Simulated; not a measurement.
# RhNi, a composed functional: a self-consistent calculation at fixed positions

Program: an electronic-structure code (development build), plane waves with its own PAW datasets. The cell is a known structure type with other elements put in, at an estimated volume. It was generated, and needn't be a real material.

## Input

Lengths are in Å, energies in eV and positions fractional. Keys for the starting density, mixing and convergence are left out.

```yaml
crystal:
  lattice:
    - [0.0, 2.711063, 2.711063]
    - [2.711063, 0.0, 2.711063]
    - [2.711063, 2.711063, 0.0]
  atoms:
    - { symbol: Rh, position: [0.25, 0.25, 0.25] }
    - { symbol: Ni, position: [0.0, 0.0, 0.0] }
kpoints:
  mp_grid: { grid: [4, 4, 4], shift: [0, 0, 0] }
magnetization:
  spin_polarized: false
scf:
  occupations: { method: gaussian, width: 0.0271 }
hamiltonian:
  pseudopotentials: { kind: paw }
  xc:
    exchange: pbe
    correlation: pbe
    exx: { coeff: 0.325, omega: 0.317 }
basis:
  ecutwfc: 420
```

## Result

The hybrid ran on the mesh above. Its free energy and density were then corrected to a 6×6×6 mesh, by adding the change that a PBE run showed between the two meshes.

- Free energy: -12239.0666 eV per cell, -6119.5333 eV per atom (its zero depends on the PAW datasets)
- Valence electrons: 35
- k-points at the start of the run: 8
- Spin: not polarised

Electrons near each atom are the smooth valence density's integral over a sphere (radii in Å: Rh 1.40, Ni 1.38). The spheres may overlap, only waves up to 11 Å⁻¹ are summed, and the values aren't ionic charges.

| Atom | Electrons |
|---|---|
| Rh 1 | 16.15 |
| Ni 2 | 17.76 |

Long-wave Fourier components of the smooth valence density, as its integral over the cell times exp(-iG·r), in electrons:

| h k l | d, Å | Re | Im |
|---|---|---|---|
| 0 0 1 | 3.131 | 13.9 | -11.0 |
| 0 1 0 | 3.131 | 13.9 | -11.0 |
| 1 0 0 | 3.131 | 13.9 | -11.0 |
| 1 1 1 | 3.131 | 13.9 | 11.0 |
| 0 1 1 | 2.711 | 3.15 | 0.00 |
| 1 0 1 | 2.711 | 3.15 | 0.00 |
| 1 1 0 | 2.711 | 3.15 | 0.00 |
| 0 1 -1 | 1.917 | 16.4 | 0.00 |
| 1 0 -1 | 1.917 | 16.4 | 0.00 |
| 1 1 2 | 1.917 | 16.4 | 0.00 |
| 1 2 1 | 1.917 | 16.4 | 0.00 |
| 1 -1 0 | 1.917 | 16.4 | 0.00 |
| 2 1 1 | 1.917 | 16.4 | 0.00 |
| 0 1 2 | 1.635 | 8.66 | 4.60 |

This state isn't known to be the ground state.
